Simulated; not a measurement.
# O4Al2Ge2, r2SCAN: a self-consistent calculation at fixed positions

Program: an electronic-structure code (development build), plane waves with its own PAW datasets. The cell is a known structure type with other elements put in, at an estimated volume. It was generated, and needn't be a real material.

## Input

Lengths are in Å, energies in eV and positions fractional. Keys for the starting density, mixing and convergence are left out.

```yaml
crystal:
  lattice:
    - [0.0, 3.368159, 3.368159]
    - [3.368159, 0.0, 3.368159]
    - [3.368159, 3.368159, 0.0]
  atoms:
    - { symbol: O, position: [0.125, 0.125, 0.125] }
    - { symbol: O, position: [0.625, 0.125, 0.125] }
    - { symbol: O, position: [0.125, 0.125, 0.625] }
    - { symbol: O, position: [0.125, 0.625, 0.125] }
    - { symbol: Al, position: [0.0, 0.0, 0.0] }
    - { symbol: Al, position: [0.25, 0.25, 0.25] }
    - { symbol: Ge, position: [0.5, 0.5, 0.5] }
    - { symbol: Ge, position: [0.75, 0.75, 0.75] }
kpoints:
  mp_grid: { grid: [5, 5, 5], shift: [0.0, 0.0, 0.0] }
magnetization:
  spin_polarized: false
scf:
  occupations: { method: cold, width: 0.0556 }
  lower_state_search: "off"
hamiltonian:
  pseudopotentials: { kind: paw }
  xc: r2scan
basis:
  ecutwfc: 500
```

## Result

- Free energy: -11950.0473 eV per cell, -1493.7559 eV per atom (its zero depends on the PAW datasets)
- Energy extrapolated to zero smearing: -11950.0474 eV per cell
- Valence electrons: 58
- k-points at the start of the run: 10
- Spin: not polarised

Electrons near each atom are the smooth valence density's integral over a sphere (radii in Å: O 0.95, Al 1.40, Ge 1.40). The spheres may overlap, only waves up to 11 Å⁻¹ are summed, and the values aren't ionic charges.

| Atom | Electrons |
|---|---|
| O 1 | 6.22 |
| O 2 | 6.22 |
| O 3 | 6.22 |
| O 4 | 6.22 |
| Al 5 | 10.31 |
| Al 6 | 10.31 |
| Ge 7 | 12.56 |
| Ge 8 | 12.56 |

Long-wave Fourier components of the smooth valence density, as its integral over the cell times exp(-iG·r), in electrons:

| h k l | d, Å | Re | Im |
|---|---|---|---|
| 0 0 1 | 3.889 | -2.34 | 2.34 |
| 0 1 0 | 3.889 | -2.34 | 2.34 |
| 1 0 0 | 3.889 | -2.34 | 2.34 |
| 1 1 1 | 3.889 | -2.34 | -2.34 |
| 0 1 -1 | 2.382 | 16.9 | 0.00 |
| 1 0 -1 | 2.382 | 16.9 | 0.00 |
| 1 1 2 | 2.382 | 16.9 | 0.00 |
| 1 2 1 | 2.382 | 16.9 | 0.00 |
| 1 -1 0 | 2.382 | 16.9 | 0.00 |
| 2 1 1 | 2.382 | 16.9 | 0.00 |
| 0 1 2 | 2.031 | -12.0 | -12.0 |
| 0 2 1 | 2.031 | -12.0 | -12.0 |
| 1 0 2 | 2.031 | -12.0 | -12.0 |
| 1 1 -1 | 2.031 | -12.0 | 12.0 |

This state isn't known to be the ground state.
